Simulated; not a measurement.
# CsBr3, r2SCAN: a self-consistent calculation at fixed positions

Program: an electronic-structure code (development build), plane waves with its own PAW datasets. The cell is a crystal's, with a point defect. It was generated, and needn't be a real material.

## Input

Lengths are in Å, energies in eV and positions fractional. Keys for the starting density, mixing and convergence are left out.

```yaml
crystal:
  lattice:
    - [5.384741, 0.02101, -0.256688]
    - [0.02101, 5.611431, -0.102716]
    - [-0.256688, -0.102716, 5.807993]
  atoms:
    - { symbol: Cs, position: [0.034052, 0.027521, 0.051507] }
    - { symbol: Br, position: [0.086284, 0.519959, 0.502058] }
    - { symbol: Br, position: [0.50142, 0.96797, 0.510707] }
    - { symbol: Br, position: [0.460928, 0.665276, 0.979244] }
kpoints:
  mp_grid: { grid: [4, 3, 3], shift: [0.5, 0.0, 0.5] }
magnetization:
  spin_polarized: false
scf:
  occupations: { method: gaussian, width: 0.109 }
  lower_state_search: "off"
hamiltonian:
  pseudopotentials: { kind: paw }
  xc: r2scan
basis:
  ecutwfc: 500
```

## Result

- Free energy: -14066.6450 eV per cell, -3516.6612 eV per atom (its zero depends on the PAW datasets)
- Energy extrapolated to zero smearing: -14066.6099 eV per cell
- Valence electrons: 30
- k-points at the start of the run: 18
- Spin: not polarised

Electrons near each atom are the smooth valence density's integral over a sphere (radii in Å: Cs 1.40, Br 1.40). The spheres may overlap, only waves up to 11 Å⁻¹ are summed, and the values aren't ionic charges.

| Atom | Electrons |
|---|---|
| Cs 1 | 6.69 |
| Br 2 | 5.86 |
| Br 3 | 5.84 |
| Br 4 | 5.89 |

Long-wave Fourier components of the smooth valence density, as its integral over the cell times exp(-iG·r), in electrons:

| h k l | d, Å | Re | Im |
|---|---|---|---|
| 0 0 1 | 5.786 | 0.42 | -0.87 |
| 0 1 0 | 5.609 | 3.28 | 5.41 |
| 1 0 0 | 5.368 | 0.03 | -5.28 |
| 1 0 -1 | 4.128 | 1.07 | 2.46 |
| 0 1 -1 | 4.101 | 3.17 | 3.13 |
| 0 1 1 | 3.958 | 1.48 | 0.02 |
| 1 1 0 | 3.888 | -0.24 | -2.86 |
| 1 -1 0 | 3.868 | -2.07 | 6.20 |
| 1 0 1 | 3.767 | 0.50 | -1.88 |
| 1 1 -1 | 3.372 | 11.8 | -4.16 |
| 1 -1 -1 | 3.279 | 10.9 | 2.27 |
| 1 -1 1 | 3.156 | 9.31 | -0.19 |
| 1 1 1 | 3.100 | 10.1 | -5.49 |
| 0 0 2 | 2.893 | 10.1 | -1.38 |

This state isn't known to be the ground state.
